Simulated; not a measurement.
# Ag4S4C4N4, a composed functional: a self-consistent calculation at fixed positions

Program: an electronic-structure code (development build), plane waves with its own PAW datasets. The cell matches entry 8100412 of the Crystallography Open Database, at 0.983 times its volume per atom.

## Input

Lengths are in Å, energies in eV and positions fractional. Keys for the starting density, mixing and convergence are left out.

```yaml
crystal:
  lattice:
    - [4.370205, 3.975535, 0.0]
    - [4.370205, -3.975535, 0.0]
    - [0.53361, 0.0, -8.141377]
  atoms:
    - { symbol: Ag, position: [0.45804, 0.75408, 0.90484] }
    - { symbol: Ag, position: [0.24592, 0.54196, 0.59516] }
    - { symbol: Ag, position: [0.54196, 0.24592, 0.09516] }
    - { symbol: Ag, position: [0.75408, 0.45804, 0.40484] }
    - { symbol: S, position: [0.70259, 0.76679, 0.193] }
    - { symbol: S, position: [0.23321, 0.29741, 0.307] }
    - { symbol: S, position: [0.29741, 0.23321, 0.807] }
    - { symbol: S, position: [0.76679, 0.70259, 0.693] }
    - { symbol: C, position: [0.9577, 0.7517, 0.1064] }
    - { symbol: C, position: [0.2483, 0.0423, 0.3936] }
    - { symbol: C, position: [0.0423, 0.2483, 0.8936] }
    - { symbol: C, position: [0.7517, 0.9577, 0.6064] }
    - { symbol: "N", position: [0.1411, 0.7397, 0.0439] }
    - { symbol: "N", position: [0.2603, 0.8589, 0.4561] }
    - { symbol: "N", position: [0.8589, 0.2603, 0.9561] }
    - { symbol: "N", position: [0.7397, 0.1411, 0.5439] }
kpoints:
  mp_grid: { grid: [3, 3, 3], shift: [0.0, 0.0, 0.0] }
magnetization:
  spin_polarized: false
scf:
  occupations: { method: fermi_dirac }
  lower_state_search: "off"
hamiltonian:
  pseudopotentials: { kind: paw }
  xc: { exchange: pbe, correlation: vwn5 }
basis:
  ecutwfc: 420
```

## Result

- Free energy: -36837.7203 eV per cell, -2302.3575 eV per atom (its zero depends on the PAW datasets)
- Energy extrapolated to zero smearing: -36837.7203 eV per cell
- Valence electrons: 136
- k-points at the start of the run: 10
- Spin: not polarised

Electrons near each atom are the smooth valence density's integral over a sphere (radii in Å: Ag 1.40, S 1.32, C 1.06, N 1.02). The spheres may overlap, only waves up to 11 Å⁻¹ are summed, and the values aren't ionic charges.

| Atom | Electrons |
|---|---|
| Ag 1 | 18.02 |
| Ag 2 | 18.02 |
| Ag 3 | 18.02 |
| Ag 4 | 18.02 |
| S 5 | 5.75 |
| S 6 | 5.75 |
| S 7 | 5.75 |
| S 8 | 5.75 |
| C 9 | 4.88 |
| C 10 | 4.88 |
| C 11 | 4.88 |
| C 12 | 4.88 |
| N 13 | 5.35 |
| N 14 | 5.35 |
| N 15 | 5.35 |
| N 16 | 5.35 |

Long-wave Fourier components of the smooth valence density, as its integral over the cell times exp(-iG·r), in electrons:

| h k l | d, Å | Re | Im |
|---|---|---|---|
| 0 1 0 | 5.876 | -21.7 | 0.00 |
| 1 0 0 | 5.876 | -21.7 | 0.00 |
| 0 1 1 | 4.867 | 1.47 | 0.00 |
| 1 0 1 | 4.867 | -1.47 | 0.00 |
| 0 1 -1 | 4.668 | 31.9 | 0.00 |
| 1 0 -1 | 4.668 | -31.9 | 0.00 |
| 1 1 0 | 4.361 | 7.96 | 0.00 |
| 0 0 2 | 4.071 | 27.0 | 0.00 |
| 1 -1 0 | 3.975 | -13.2 | 0.00 |
| 1 -1 1 | 3.572 | -34.2 | 0.00 |
| 1 -1 -1 | 3.572 | 34.2 | 0.00 |
| 0 1 2 | 3.417 | -7.73 | 0.00 |
| 1 0 2 | 3.417 | -7.73 | 0.00 |
| 0 1 -2 | 3.279 | 0.14 | 0.00 |

This state isn't known to be the ground state.
